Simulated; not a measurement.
# F6CdSn, PBE: a self-consistent calculation at fixed positions

Program: an electronic-structure code (development build), plane waves with its own PAW datasets. The cell is a slab in vacuum. It was generated, and needn't be a real material.

## Input

Lengths are in Å, energies in eV and positions fractional. Keys for the starting density, mixing and convergence are left out.

```yaml
crystal:
  lattice:
    - [5.299141, 0.0, 0.0]
    - [-2.670919, -4.609006, 0.0]
    - [0.0, 0.0, 16.388704]
  atoms:
    - { symbol: F, position: [0.749498, 0.012567, 0.035221] }
    - { symbol: F, position: [0.366613, 0.227416, 0.035354] }
    - { symbol: F, position: [0.001337, 0.636632, 0.031973] }
    - { symbol: F, position: [0.000992, 0.231851, 0.181342] }
    - { symbol: F, position: [0.355605, 0.003228, 0.182928] }
    - { symbol: F, position: [0.788436, 0.650323, 0.183952] }
    - { symbol: Cd, position: [0.380832, 0.616596, 0.10819] }
    - { symbol: Sn, position: [0.705601, 0.295162, 0.258911] }
kpoints:
  mp_grid: { grid: [4, 4, 1], shift: [0.5, 0.5, 0.0] }
magnetization:
  spin_polarized: false
scf:
  occupations: { method: fermi_dirac }
  lower_state_search: "off"
hamiltonian:
  pseudopotentials: { kind: paw }
  xc: pbe
basis:
  ecutwfc: 420
```

## Result

- Free energy: -19122.3679 eV per cell, -2390.2960 eV per atom (its zero depends on the PAW datasets)
- Energy extrapolated to zero smearing: -19122.1571 eV per cell
- Valence electrons: 76
- k-points at the start of the run: 8
- Spin: not polarised

Electrons near each atom are the smooth valence density's integral over a sphere (radii in Å: F 0.96, Cd 1.40, Sn 1.40). The spheres may overlap, only waves up to 11 Å⁻¹ are summed, and the values aren't ionic charges.

| Atom | Electrons |
|---|---|
| F 1 | 6.41 |
| F 2 | 6.41 |
| F 3 | 6.40 |
| F 4 | 6.63 |
| F 5 | 6.63 |
| F 6 | 6.64 |
| Cd 7 | 18.32 |
| Sn 8 | 12.08 |

Long-wave Fourier components of the smooth valence density, as its integral over the cell times exp(-iG·r), in electrons:

| h k l | d, Å | Re | Im |
|---|---|---|---|
| 0 0 1 | 16.389 | 43.6 | -49.3 |
| 0 0 2 | 8.194 | -3.59 | -40.6 |
| 0 0 3 | 5.463 | -9.09 | -9.98 |
| 0 1 0 | 4.609 | -8.58 | -2.51 |
| 1 -1 0 | 4.603 | -7.02 | 3.63 |
| 1 0 0 | 4.585 | -8.72 | 1.75 |
| 0 1 1 | 4.437 | -9.61 | 13.1 |
| 0 1 -1 | 4.437 | 0.04 | -0.14 |
| 1 -1 1 | 4.432 | 2.02 | 15.1 |
| 1 -1 -1 | 4.432 | 0.84 | 1.29 |
| 1 0 1 | 4.415 | -0.87 | -0.85 |
| 1 0 -1 | 4.415 | -9.69 | -13.5 |
| 0 0 4 | 4.097 | 5.08 | -4.04 |
| 0 1 2 | 4.017 | 10.0 | 17.7 |

This state isn't known to be the ground state.
